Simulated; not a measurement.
# NiAg2O2, r2SCAN: a self-consistent calculation at fixed positions

Program: an electronic-structure code (development build), plane waves with its own PAW datasets. The cell is strained, with displaced atoms. It was generated, and needn't be a real material.

## Input

Lengths are in Å, energies in eV and positions fractional. Keys for the starting density, mixing and convergence are left out.

```yaml
crystal:
  lattice:
    - [2.879518, 0.013563, 0.036883]
    - [-1.428013, 2.480904, -0.039874]
    - [-1.33464, 0.754539, 7.872905]
  atoms:
    - { symbol: Ni, position: [0.948252, 0.953139, 0.019891] }
    - { symbol: Ag, position: [0.188328, 0.746904, 0.654461] }
    - { symbol: Ag, position: [0.9096, 0.328129, 0.367368] }
    - { symbol: O, position: [0.468303, 0.818334, 0.134719] }
    - { symbol: O, position: [0.735363, 0.368338, 0.890359] }
kpoints:
  mp_grid: { grid: [7, 7, 3], shift: [0.0, 0.5, 0.5] }
magnetization:
  spin_polarized: false
scf:
  occupations: { method: fermi_dirac }
  lower_state_search: "off"
hamiltonian:
  pseudopotentials: { kind: paw }
  xc: r2scan
basis:
  ecutwfc: 500
```

## Result

- Free energy: -22186.1920 eV per cell, -4437.2384 eV per atom (its zero depends on the PAW datasets)
- Energy extrapolated to zero smearing: -22186.1517 eV per cell
- Valence electrons: 68
- k-points at the start of the run: 74
- Spin: not polarised

Electrons near each atom are the smooth valence density's integral over a sphere (radii in Å: Ni 1.38, Ag 1.40, O 0.95). The spheres may overlap, only waves up to 11 Å⁻¹ are summed, and the values aren't ionic charges.

| Atom | Electrons |
|---|---|
| Ni 1 | 19.53 |
| Ag 2 | 18.12 |
| Ag 3 | 18.14 |
| O 4 | 5.87 |
| O 5 | 5.74 |

Long-wave Fourier components of the smooth valence density, as the integral over the cell of the density times exp(-iG·r), in electrons:

| h k l | d, Å | Re | Im |
|---|---|---|---|
| 0 0 1 | 7.896 | 3.22 | -1.27 |
| 0 0 2 | 3.948 | 8.21 | -2.84 |
| 0 0 3 | 2.632 | 26.6 | -7.55 |
| 1 0 0 | 2.492 | 20.6 | 2.77 |
| 0 1 0 | 2.478 | 5.29 | 5.44 |
| 1 -1 -1 | 2.460 | 9.29 | 1.70 |
| 1 -1 0 | 2.444 | -11.8 | 2.04 |
| 1 0 -1 | 2.442 | -9.57 | 10.1 |
| 0 1 1 | 2.426 | 3.07 | 3.16 |
| 1 0 1 | 2.316 | 9.80 | 5.57 |
| 0 1 -1 | 2.308 | 23.6 | 4.46 |
| 1 -1 -2 | 2.264 | 17.6 | 3.40 |
| 1 -1 1 | 2.226 | 29.0 | -3.55 |
| 1 0 -2 | 2.200 | 25.0 | 1.90 |

This state isn't known to be the ground state. Spin polarisation was switched off, and a magnetic state may lie much lower.
